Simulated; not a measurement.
# OF2, r2SCAN: a self-consistent calculation at fixed positions

Program: an electronic-structure code (development build), plane waves with its own PAW datasets. The system is an isolated atom, molecule or cluster in a periodic box.

## Input

Lengths are in Å, energies in eV and positions fractional. Keys for the starting density, mixing and convergence are left out.

```yaml
crystal:
  lattice:
    - [9.199799, 0.0, 0.0]
    - [0.0, 8.50508, 0.0]
    - [0.0, 0.0, 7.620751]
  atoms:
    - { symbol: O, position: [0.500757199, 0.498055779, 0.500407666] }
    - { symbol: F, position: [0.395321716, 0.572387286, 0.477233795] }
    - { symbol: F, position: [0.604678284, 0.427612714, 0.522766205] }
kpoints:
  mp_grid: { grid: [1, 1, 1], shift: [0.0, 0.0, 0.0] }
magnetization:
  spin_polarized: false
scf:
  occupations: { method: fermi_dirac }
  lower_state_search: "off"
hamiltonian:
  pseudopotentials: { kind: paw }
  xc: r2scan
basis:
  ecutwfc: 500
```

## Result

- Free energy: -2169.0602 eV per cell, -723.0201 eV per atom (its zero depends on the PAW datasets)
- Energy extrapolated to zero smearing: -2169.0490 eV per cell
- Valence electrons: 20
- k-points at the start of the run: 1
- Spin: not polarised

Electrons near each atom are the smooth valence density's integral over a sphere (radii in Å: O 0.95, F 0.96). The spheres may overlap, only waves up to 11 Å⁻¹ are summed, and the values aren't ionic charges.

| Atom | Electrons |
|---|---|
| O 1 | 7.24 |
| F 2 | 7.21 |
| F 3 | 7.34 |

Long-wave Fourier components of the smooth valence density, as its integral over the cell times exp(-iG·r), in electrons:

| h k l | d, Å | Re | Im |
|---|---|---|---|
| 1 0 0 | 9.200 | -16.5 | 0.03 |
| 0 1 0 | 8.505 | -17.9 | -0.08 |
| 0 0 1 | 7.621 | -18.9 | 0.02 |
| 1 1 0 | 6.245 | 18.3 | 0.05 |
| 1 -1 0 | 6.245 | 11.3 | -0.10 |
| 1 0 1 | 5.869 | 14.5 | -0.04 |
| 1 0 -1 | 5.869 | 16.7 | -0.01 |
| 0 1 1 | 5.676 | 17.7 | 0.06 |
| 0 1 -1 | 5.676 | 16.1 | 0.10 |
| 1 1 1 | 4.830 | -17.0 | -0.03 |
| 1 1 -1 | 4.830 | -17.7 | -0.06 |
| 1 -1 1 | 4.830 | -9.08 | 0.11 |
| 1 -1 -1 | 4.830 | -12.3 | 0.09 |
| 2 0 0 | 4.600 | 8.25 | -0.04 |

This state isn't known to be the ground state.
